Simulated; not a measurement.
# VZn3, r2SCAN: a self-consistent calculation at fixed positions

Program: an electronic-structure code (development build), plane waves with its own PAW datasets. The cell is strained, with displaced atoms. It was generated, and needn't be a real material.

## Input

Lengths are in Å, energies in eV and positions fractional. Keys for the starting density, mixing and convergence are left out.

```yaml
crystal:
  lattice:
    - [3.930308, -0.031649, 0.023545]
    - [-0.031649, 3.663894, 0.099824]
    - [0.023545, 0.099824, 4.030851]
  atoms:
    - { symbol: V, position: [0.081288, 0.032694, 0.960741] }
    - { symbol: Zn, position: [0.052519, 0.474249, 0.48221] }
    - { symbol: Zn, position: [0.498569, 0.035789, 0.504497] }
    - { symbol: Zn, position: [0.524905, 0.476134, 0.055897] }
kpoints:
  mp_grid: { grid: [5, 5, 5], shift: [0.5, 0.0, 0.5] }
magnetization:
  spin_polarized: false
scf:
  occupations: { method: gaussian, width: 0.0105 }
  lower_state_search: "off"
hamiltonian:
  pseudopotentials: { kind: paw }
  xc: r2scan
basis:
  ecutwfc: 500
```

## Result

- Free energy: -12893.2726 eV per cell, -3223.3181 eV per atom (its zero depends on the PAW datasets)
- Energy extrapolated to zero smearing: -12893.2725 eV per cell
- Valence electrons: 49
- k-points at the start of the run: 63
- Spin: not polarised

Electrons near each atom are the smooth valence density's integral over a sphere (radii in Å: V 1.40, Zn 1.40). The spheres may overlap, only waves up to 11 Å⁻¹ are summed, and the values aren't ionic charges.

| Atom | Electrons |
|---|---|
| V 1 | 12.10 |
| Zn 2 | 11.58 |
| Zn 3 | 11.56 |
| Zn 4 | 11.56 |

Long-wave Fourier components of the smooth valence density, as the integral over the cell of the density times exp(-iG·r), in electrons:

| h k l | d, Å | Re | Im |
|---|---|---|---|
| 0 0 1 | 4.026 | -0.53 | -1.68 |
| 1 0 0 | 3.930 | -1.41 | -6.56 |
| 0 1 0 | 3.660 | -0.08 | -6.95 |
| 1 0 1 | 2.830 | 0.68 | 3.52 |
| 1 0 -1 | 2.795 | -1.55 | -3.21 |
| 0 1 1 | 2.781 | -0.18 | 6.16 |
| 1 -1 0 | 2.701 | 0.08 | -2.79 |
| 1 1 0 | 2.656 | -1.99 | -1.98 |
| 0 1 -1 | 2.641 | -0.06 | -5.11 |
| 1 -1 -1 | 2.275 | 25.1 | -5.27 |
| 1 1 1 | 2.266 | 26.2 | -7.48 |
| 1 -1 1 | 2.213 | 24.9 | -5.73 |
| 1 1 -1 | 2.171 | 23.1 | -5.89 |
| 0 0 2 | 2.013 | 22.5 | -0.41 |

This state isn't known to be the ground state.
